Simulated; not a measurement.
# Cl3CsPb, PBE: a self-consistent calculation at fixed positions

Program: an electronic-structure code (development build), plane waves with its own PAW datasets. The cell is strained, with displaced atoms. It was generated, and needn't be a real material.

## Input

Lengths are in Å, energies in eV and positions fractional. Keys for the starting density, mixing and convergence are left out.

```yaml
crystal:
  lattice:
    - [5.488564, 0.143484, 0.059158]
    - [0.143484, 5.551267, -0.067587]
    - [0.059158, -0.067587, 5.419109]
  atoms:
    - { symbol: Cl, position: [0.014708, 0.492415, 0.475966] }
    - { symbol: Cl, position: [0.500301, 0.026232, 0.508736] }
    - { symbol: Cl, position: [0.487833, 0.509514, 0.98491] }
    - { symbol: Cs, position: [0.0166, 0.027983, 2.3e-05] }
    - { symbol: Pb, position: [0.50755, 0.50836, 0.492576] }
kpoints:
  mp_grid: { grid: [4, 3, 4], shift: [0.0, 0.5, 0.0] }
magnetization:
  spin_polarized: false
scf:
  occupations: { method: fermi_dirac }
  lower_state_search: "off"
hamiltonian:
  pseudopotentials: { kind: paw }
  xc: pbe
basis:
  ecutwfc: 420
```

## Result

- Free energy: -20822.9747 eV per cell, -4164.5949 eV per atom (its zero depends on the PAW datasets)
- Energy extrapolated to zero smearing: -20822.9747 eV per cell
- Valence electrons: 44
- k-points at the start of the run: 26
- Spin: not polarised

Electrons near each atom are the smooth valence density's integral over a sphere (radii in Å: Cl 1.28, Cs 1.40, Pb 1.40). The spheres may overlap, only waves up to 11 Å⁻¹ are summed, and the values aren't ionic charges.

| Atom | Electrons |
|---|---|
| Cl 1 | 6.24 |
| Cl 2 | 6.23 |
| Cl 3 | 6.25 |
| Cs 4 | 6.67 |
| Pb 5 | 11.92 |

Long-wave Fourier components of the smooth valence density, as its integral over the cell times exp(-iG·r), in electrons:

| h k l | d, Å | Re | Im |
|---|---|---|---|
| 0 1 0 | 5.544 | -10.9 | -1.39 |
| 1 0 0 | 5.482 | -10.8 | -1.09 |
| 0 0 1 | 5.417 | -10.7 | -0.53 |
| 1 1 0 | 4.004 | 9.04 | -1.15 |
| 0 1 -1 | 3.925 | 9.00 | -0.96 |
| 1 0 1 | 3.897 | 9.06 | -1.85 |
| 0 1 1 | 3.826 | 8.83 | 0.95 |
| 1 0 -1 | 3.810 | 8.91 | 0.13 |
| 1 -1 0 | 3.800 | 8.88 | 0.89 |
| 1 1 -1 | 3.223 | 7.00 | -1.26 |
| 1 1 1 | 3.217 | 6.86 | -0.52 |
| 1 -1 1 | 3.160 | 6.75 | 1.15 |
| 1 -1 -1 | 3.063 | 6.17 | 0.43 |
| 0 2 0 | 2.772 | 18.4 | -2.72 |

This state isn't known to be the ground state.
